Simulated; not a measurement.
# Pb2Tl4Zr2S8, PBEsol: a self-consistent calculation at fixed positions

Program: an electronic-structure code (development build), plane waves with its own PAW datasets. The cell is strained, with displaced atoms. It was generated, and needn't be a real material.

## Input

Lengths are in Å, energies in eV and positions fractional. Keys for the starting density, mixing and convergence are left out.

```yaml
crystal:
  lattice:
    - [-0.03401, 7.922522, 0.086246]
    - [7.591762, -3.993257, -0.070039]
    - [2.186941, -0.076132, -6.371137]
  atoms:
    - { symbol: Pb, position: [0.627684, 0.003213, 0.749445] }
    - { symbol: Pb, position: [0.380205, 0.999018, 0.247361] }
    - { symbol: Tl, position: [0.622398, 0.500851, 0.772432] }
    - { symbol: Tl, position: [0.122771, 0.500687, 0.73483] }
    - { symbol: Tl, position: [0.373763, 0.498395, 0.231938] }
    - { symbol: Tl, position: [0.871122, 0.498826, 0.264538] }
    - { symbol: Zr, position: [0.112306, 0.990175, 0.752277] }
    - { symbol: Zr, position: [0.879175, 0.995764, 0.251919] }
    - { symbol: S, position: [0.204557, 0.192392, 0.999536] }
    - { symbol: S, position: [0.004383, 0.803453, 0.503937] }
    - { symbol: S, position: [0.801375, 0.803349, 0.990724] }
    - { symbol: S, position: [0.990011, 0.192302, 0.50576] }
    - { symbol: S, position: [0.44568, 0.206218, 0.538424] }
    - { symbol: S, position: [0.232954, 0.787155, 0.957888] }
    - { symbol: S, position: [0.550092, 0.782458, 0.464337] }
    - { symbol: S, position: [0.761849, 0.210965, 0.040274] }
kpoints:
  mp_grid: { grid: [3, 3, 3], shift: [0.0, 0.0, 0.0] }
magnetization:
  spin_polarized: false
scf:
  occupations: { method: fermi_dirac }
  lower_state_search: "off"
hamiltonian:
  pseudopotentials: { kind: paw }
  xc: pbesol
basis:
  ecutwfc: 420
```

## Result

- Free energy: -84043.0420 eV per cell, -5252.6901 eV per atom (its zero depends on the PAW datasets)
- Energy extrapolated to zero smearing: -84043.0413 eV per cell
- Valence electrons: 152
- k-points at the start of the run: 14
- Spin: not polarised

Electrons near each atom are the smooth valence density's integral over a sphere (radii in Å: Pb 1.40, Tl 1.40, Zr 1.40, S 1.32). The spheres may overlap, only waves up to 11 Å⁻¹ are summed, and the values aren't ionic charges.

| Atom | Electrons |
|---|---|
| Pb 1 | 11.94 |
| Pb 2 | 11.93 |
| Tl 3 | 11.19 |
| Tl 4 | 11.18 |
| Tl 5 | 11.18 |
| Tl 6 | 11.18 |
| Zr 7 | 10.16 |
| Zr 8 | 10.05 |
| S 9 | 5.36 |
| S 10 | 5.40 |
| S 11 | 5.40 |
| S 12 | 5.38 |
| S 13 | 5.31 |
| S 14 | 5.35 |
| S 15 | 5.32 |
| S 16 | 5.33 |

Long-wave Fourier components of the smooth valence density, as its integral over the cell times exp(-iG·r), in electrons:

| h k l | d, Å | Re | Im |
|---|---|---|---|
| 0 1 0 | 7.156 | 11.6 | 0.83 |
| 1 -1 0 | 6.933 | 2.17 | -0.54 |
| 1 0 0 | 6.927 | 2.30 | 0.92 |
| 0 0 1 | 6.362 | 0.83 | 0.74 |
| 0 1 1 | 5.790 | -1.34 | 0.25 |
| 1 -1 -1 | 5.167 | 0.43 | -1.09 |
| 1 0 1 | 5.051 | -0.63 | 0.93 |
| 1 0 -1 | 4.389 | -0.01 | -1.31 |
| 1 -1 1 | 4.321 | 0.02 | -0.59 |
| 0 1 -1 | 4.130 | 0.14 | -0.36 |
| 1 -2 0 | 4.088 | -2.68 | -0.98 |
| 1 1 0 | 4.085 | -1.29 | 1.27 |
| 1 -2 -1 | 4.014 | -2.03 | 0.58 |
| 2 -1 0 | 3.961 | -0.66 | -0.13 |

This state isn't known to be the ground state.
